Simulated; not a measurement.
# Zn6Ge3Cu2, r2SCAN with spin-orbit coupling: a self-consistent calculation at fixed positions

Program: an electronic-structure code (development build), plane waves with its own PAW datasets. The cell is a known structure type with other elements put in, then strained and with its atoms displaced. It was generated, and needn't be a real material.

## Input

Lengths are in Å, energies in eV and positions fractional. Keys for the starting density, mixing and convergence are left out.

```yaml
crystal:
  lattice:
    - [7.244207, 0.007888, -0.071476]
    - [-3.615272, 6.237233, 0.004396]
    - [-0.038475, -0.019481, 3.860575]
  atoms:
    - { symbol: Zn, position: [0.17426, 0.990304, 0.89023] }
    - { symbol: Zn, position: [0.818797, 0.787873, 0.024707] }
    - { symbol: Zn, position: [0.009751, 0.181892, 0.035801] }
    - { symbol: Ge, position: [0.390039, 0.013614, 0.567484] }
    - { symbol: Ge, position: [0.604624, 0.638264, 0.494684] }
    - { symbol: Ge, position: [0.969128, 0.349483, 0.474644] }
    - { symbol: Cu, position: [0.324049, 0.654533, 0.959192] }
    - { symbol: Cu, position: [0.67811, 0.329566, 0.03136] }
    - { symbol: Zn, position: [0.712915, 0.989737, 0.497082] }
    - { symbol: Zn, position: [0.313992, 0.301704, 0.46931] }
    - { symbol: Zn, position: [0.033535, 0.738458, 0.525884] }
kpoints:
  mp_grid: { grid: [3, 3, 5], shift: [0.0, 0.5, 0.5] }
magnetization:
  noncollinear: true
  spin_orbit: true
scf:
  occupations: { method: fermi_dirac, width: 0.0119 }
hamiltonian:
  pseudopotentials: { kind: paw_fr }
  xc: r2scan
basis:
  ecutwfc: 500
```

## Result

- Free energy: -46093.3764 eV per cell, -4190.3069 eV per atom (its zero depends on the PAW datasets)
- Energy extrapolated to zero smearing: -46093.3754 eV per cell
- Valence electrons: 152
- k-points at the start of the run: 23
- Spin: spinor wavefunctions, with every site's spin moment under 0.01 μB

Electrons near each atom are the smooth valence density's integral over a sphere (radii in Å: Zn 1.40, Ge 1.40, Cu 1.40). The spheres may overlap, only waves up to 11 Å⁻¹ are summed, and the values aren't ionic charges.

| Atom | Electrons |
|---|---|
| Zn 1 | 12.37 |
| Zn 2 | 11.75 |
| Zn 3 | 11.80 |
| Ge 4 | 13.57 |
| Ge 5 | 13.31 |
| Ge 6 | 13.28 |
| Cu 7 | 18.11 |
| Cu 8 | 18.18 |
| Zn 9 | 11.64 |
| Zn 10 | 11.53 |
| Zn 11 | 11.63 |

Long-wave Fourier components of the smooth valence density, as its integral over the cell times exp(-iG·r), in electrons:

| h k l | d, Å | Re | Im |
|---|---|---|---|
| 1 0 0 | 6.270 | 1.27 | 0.07 |
| 1 -1 0 | 6.259 | 1.42 | 0.50 |
| 0 1 0 | 6.241 | 3.08 | -0.03 |
| 0 0 1 | 3.860 | -2.82 | 5.35 |
| 2 -1 0 | 3.622 | 0.81 | 7.15 |
| 1 1 0 | 3.611 | 10.9 | -11.8 |
| 1 -2 0 | 3.605 | 3.91 | -20.7 |
| 1 0 -1 | 3.320 | -9.75 | 3.46 |
| 1 -1 -1 | 3.303 | -7.48 | 2.58 |
| 0 1 -1 | 3.298 | 5.23 | -9.14 |
| 0 1 1 | 3.268 | -15.5 | 9.61 |
| 1 -1 1 | 3.268 | 5.37 | -6.10 |
| 1 0 1 | 3.255 | 18.9 | -2.23 |
| 2 0 0 | 3.135 | -12.3 | 1.45 |

This state isn't known to be the ground state.
